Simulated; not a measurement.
# P2Ag2K4, a composed functional: a self-consistent calculation at fixed positions

Program: an electronic-structure code (development build), plane waves with its own PAW datasets. The cell is strained, with displaced atoms. It was generated, and needn't be a real material. It carries a charge of -1 e.

## Input

Lengths are in Å, energies in eV and positions fractional. Keys for the starting density, mixing and convergence are left out.

```yaml
crystal:
  lattice:
    - [4.989888, 3.818207, 0.010819]
    - [4.967577, -3.789752, -0.064654]
    - [0.032719, -0.058503, -6.029624]
  atoms:
    - { symbol: P, position: [0.216664, 0.762905, 0.759395] }
    - { symbol: P, position: [0.760156, 0.251009, 0.245959] }
    - { symbol: Ag, position: [0.48417, 0.499777, 0.006217] }
    - { symbol: Ag, position: [0.531331, 0.488716, 0.486246] }
    - { symbol: K, position: [0.700844, 0.94372, 0.747597] }
    - { symbol: K, position: [0.325581, 0.016525, 0.215082] }
    - { symbol: K, position: [0.953568, 0.686642, 0.286586] }
    - { symbol: K, position: [0.06467, 0.300496, 0.761121] }
kpoints:
  mp_grid: { grid: [2, 2, 2], shift: [0, 0, 0] }
magnetization:
  spin_polarized: false
scf:
  occupations: { method: methfessel_paxton, width: 0.0236 }
hamiltonian:
  pseudopotentials: { kind: paw }
  xc:
    exchange: pbe
    correlation: pbe
    exx: { coeff: 0.197, omega: 0.197 }
total_charge: -1
basis:
  ecutwfc: 420
```

## Result

The hybrid ran on the mesh above. Its free energy and density were then corrected to a 3×3×3 mesh, by adding the change that a PBE run showed between the two meshes.

- Free energy: -22846.8034 eV per cell, -2855.8504 eV per atom (its zero depends on the PAW datasets)
- Valence electrons: 85
- k-points at the start of the run: 8
- Spin: not polarised

Electrons near each atom are the smooth valence density's integral over a sphere (radii in Å: P 1.39, Ag 1.40, K 1.40). The spheres may overlap, only waves up to 11 Å⁻¹ are summed, and the values aren't ionic charges.

| Atom | Electrons |
|---|---|
| P 1 | 4.41 |
| P 2 | 4.57 |
| Ag 3 | 18.19 |
| Ag 4 | 18.18 |
| K 5 | 7.88 |
| K 6 | 7.88 |
| K 7 | 7.88 |
| K 8 | 7.88 |

Long-wave Fourier components of the smooth valence density, as the integral over the cell of the density times exp(-iG·r), in electrons:

| h k l | d, Å | Re | Im |
|---|---|---|---|
| 1 0 0 | 6.062 | -24.2 | 1.37 |
| 0 0 1 | 6.029 | 0.73 | -1.73 |
| 0 1 0 | 6.027 | -24.5 | 0.37 |
| 1 1 0 | 4.978 | 22.6 | -0.38 |
| 0 1 1 | 4.311 | 4.17 | 1.62 |
| 1 0 -1 | 4.294 | -0.98 | -9.80 |
| 1 0 1 | 4.255 | -2.68 | -3.41 |
| 0 1 -1 | 4.216 | -0.92 | -3.21 |
| 1 1 1 | 3.859 | -1.07 | -1.80 |
| 1 1 -1 | 3.818 | 1.56 | 3.34 |
| 1 -1 0 | 3.803 | 20.9 | -2.69 |
| 1 -1 -1 | 3.246 | 20.1 | 3.60 |
| 1 -1 1 | 3.188 | -19.8 | 6.75 |
| 2 1 0 | 3.049 | -38.1 | 2.49 |

This state isn't known to be the ground state.
